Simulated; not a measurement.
# Rb2CrF4, r2SCAN: a self-consistent calculation at fixed positions

Program: an electronic-structure code (development build), plane waves with its own PAW datasets. The cell is a known structure type with other elements put in, at an estimated volume. It was generated, and needn't be a real material.

## Input

Lengths are in Å, energies in eV and positions fractional. Keys for the starting density, mixing and convergence are left out.

```yaml
crystal:
  lattice:
    - [0.0, 4.17795804, 0.0]
    - [4.17795804, 0.0, 0.0]
    - [2.08897902, 2.08897902, -6.81299738]
  atoms:
    - { symbol: Rb, position: [0.35377, 0.35377, 0.29246] }
    - { symbol: Rb, position: [0.64623, 0.64623, 0.70754] }
    - { symbol: Cr, position: [0.0, 0.0, 0.0] }
    - { symbol: F, position: [0.5, 0.0, 0.0] }
    - { symbol: F, position: [0.0, 0.5, 0.0] }
    - { symbol: F, position: [0.15331, 0.15331, 0.69338] }
    - { symbol: F, position: [0.84669, 0.84669, 0.30662] }
kpoints:
  mp_grid: { grid: [5, 5, 3], shift: [0.5, 0.5, 0.5] }
magnetization:
  spin_polarized: false
scf:
  occupations: { method: fermi_dirac, width: 0.1271 }
  lower_state_search: "off"
hamiltonian:
  pseudopotentials: { kind: paw }
  xc: r2scan
basis:
  ecutwfc: 500
```

## Result

- Free energy: -13183.6678 eV per cell, -1883.3811 eV per atom (its zero depends on the PAW datasets)
- Energy extrapolated to zero smearing: -13183.4778 eV per cell
- Valence electrons: 60
- k-points at the start of the run: 24
- Spin: not polarised

Electrons near each atom are the smooth valence density's integral over a sphere (radii in Å: Rb 1.40, Cr 1.40, F 0.96). The spheres may overlap, only waves up to 11 Å⁻¹ are summed, and the values aren't ionic charges.

| Atom | Electrons |
|---|---|
| Rb 1 | 7.48 |
| Rb 2 | 7.48 |
| Cr 3 | 13.30 |
| F 4 | 6.74 |
| F 5 | 6.74 |
| F 6 | 6.72 |
| F 7 | 6.72 |

Long-wave Fourier components of the smooth valence density, as the integral over the cell of the density times exp(-iG·r), in electrons:

| h k l | d, Å | Re | Im |
|---|---|---|---|
| 0 0 1 | 6.813 | 17.5 | 0.00 |
| 0 1 0 | 3.994 | 11.1 | 0.00 |
| 0 1 1 | 3.994 | 11.1 | 0.00 |
| 1 0 0 | 3.994 | 11.1 | 0.00 |
| 1 0 1 | 3.994 | 11.1 | 0.00 |
| 0 0 2 | 3.406 | 4.39 | 0.00 |
| 0 1 2 | 3.075 | 6.56 | 0.00 |
| 0 1 -1 | 3.075 | 6.56 | 0.00 |
| 1 0 2 | 3.075 | 6.56 | 0.00 |
| 1 0 -1 | 3.075 | 6.56 | 0.00 |
| 1 1 1 | 2.954 | 17.6 | 0.00 |
| 1 -1 0 | 2.954 | 17.6 | 0.00 |
| 1 1 0 | 2.710 | -7.26 | 0.00 |
| 1 1 2 | 2.710 | -7.26 | 0.00 |

This state isn't known to be the ground state. Spin polarisation was switched off, and a magnetic state may lie much lower.
